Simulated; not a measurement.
# Th4Se8, PBE: a self-consistent calculation at fixed positions

Program: an electronic-structure code (development build), plane waves with its own PAW datasets. The cell is strained, with displaced atoms. It was generated, and needn't be a real material.

## Input

Lengths are in Å, energies in eV and positions fractional. Keys for the starting density, mixing and convergence are left out.

```yaml
crystal:
  lattice:
    - [9.308096, -0.073234, -0.260154]
    - [-0.061486, 7.684404, -0.072977]
    - [-0.126862, -0.042386, 4.558086]
  atoms:
    - { symbol: Th, position: [0.117575, 0.260975, 0.2494] }
    - { symbol: Th, position: [0.87307, 0.714304, 0.74503] }
    - { symbol: Th, position: [0.601722, 0.238787, 0.796341] }
    - { symbol: Th, position: [0.363252, 0.728453, 0.170665] }
    - { symbol: Se, position: [0.05389, 0.894518, 0.324315] }
    - { symbol: Se, position: [0.931478, 0.139723, 0.70511] }
    - { symbol: Se, position: [0.597297, 0.599774, 0.763141] }
    - { symbol: Se, position: [0.406851, 0.374062, 0.286891] }
    - { symbol: Se, position: [0.807325, 0.473244, 0.331906] }
    - { symbol: Se, position: [0.17736, 0.520298, 0.799345] }
    - { symbol: Se, position: [0.309818, 0.017074, 0.702535] }
    - { symbol: Se, position: [0.685843, 0.914409, 0.390781] }
kpoints:
  mp_grid: { grid: [2, 3, 4], shift: [0.0, 0.5, 0.5] }
magnetization:
  spin_polarized: false
scf:
  occupations: { method: fermi_dirac }
  lower_state_search: "off"
hamiltonian:
  pseudopotentials: { kind: paw }
  xc: pbe
basis:
  ecutwfc: 420
```

## Result

- Free energy: -96703.7783 eV per cell, -8058.6482 eV per atom (its zero depends on the PAW datasets)
- Energy extrapolated to zero smearing: -96703.7625 eV per cell
- Valence electrons: 176
- k-points at the start of the run: 12
- Spin: not polarised

Electrons near each atom are the smooth valence density's integral over a sphere (radii in Å: Th 1.40, Se 1.40). The spheres may overlap, only waves up to 11 Å⁻¹ are summed, and the values aren't ionic charges.

| Atom | Electrons |
|---|---|
| Th 1 | 8.51 |
| Th 2 | 8.60 |
| Th 3 | 8.43 |
| Th 4 | 8.46 |
| Se 5 | 15.10 |
| Se 6 | 15.09 |
| Se 7 | 15.26 |
| Se 8 | 15.24 |
| Se 9 | 15.11 |
| Se 10 | 15.15 |
| Se 11 | 14.98 |
| Se 12 | 15.05 |

Long-wave Fourier components of the smooth valence density, as the integral over the cell of the density times exp(-iG·r), in electrons:

| h k l | d, Å | Re | Im |
|---|---|---|---|
| 1 0 0 | 9.296 | 3.46 | 0.87 |
| 0 1 0 | 7.683 | -6.58 | 1.06 |
| 1 -1 0 | 5.971 | 21.7 | -1.54 |
| 1 1 0 | 5.874 | 6.64 | -4.84 |
| 2 0 0 | 4.648 | -6.85 | -0.46 |
| 0 0 1 | 4.552 | -23.4 | 7.23 |
| 1 0 -1 | 4.182 | -6.59 | -13.0 |
| 2 -1 0 | 4.007 | -6.09 | 9.18 |
| 1 0 1 | 4.001 | -4.41 | -14.7 |
| 0 1 -1 | 3.950 | -17.0 | -1.81 |
| 2 1 0 | 3.948 | 19.7 | -5.79 |
| 0 1 1 | 3.883 | -14.2 | 1.18 |
| 0 2 0 | 3.841 | 24.7 | 5.81 |
| 1 1 -1 | 3.689 | -7.86 | 3.72 |

This state isn't known to be the ground state.
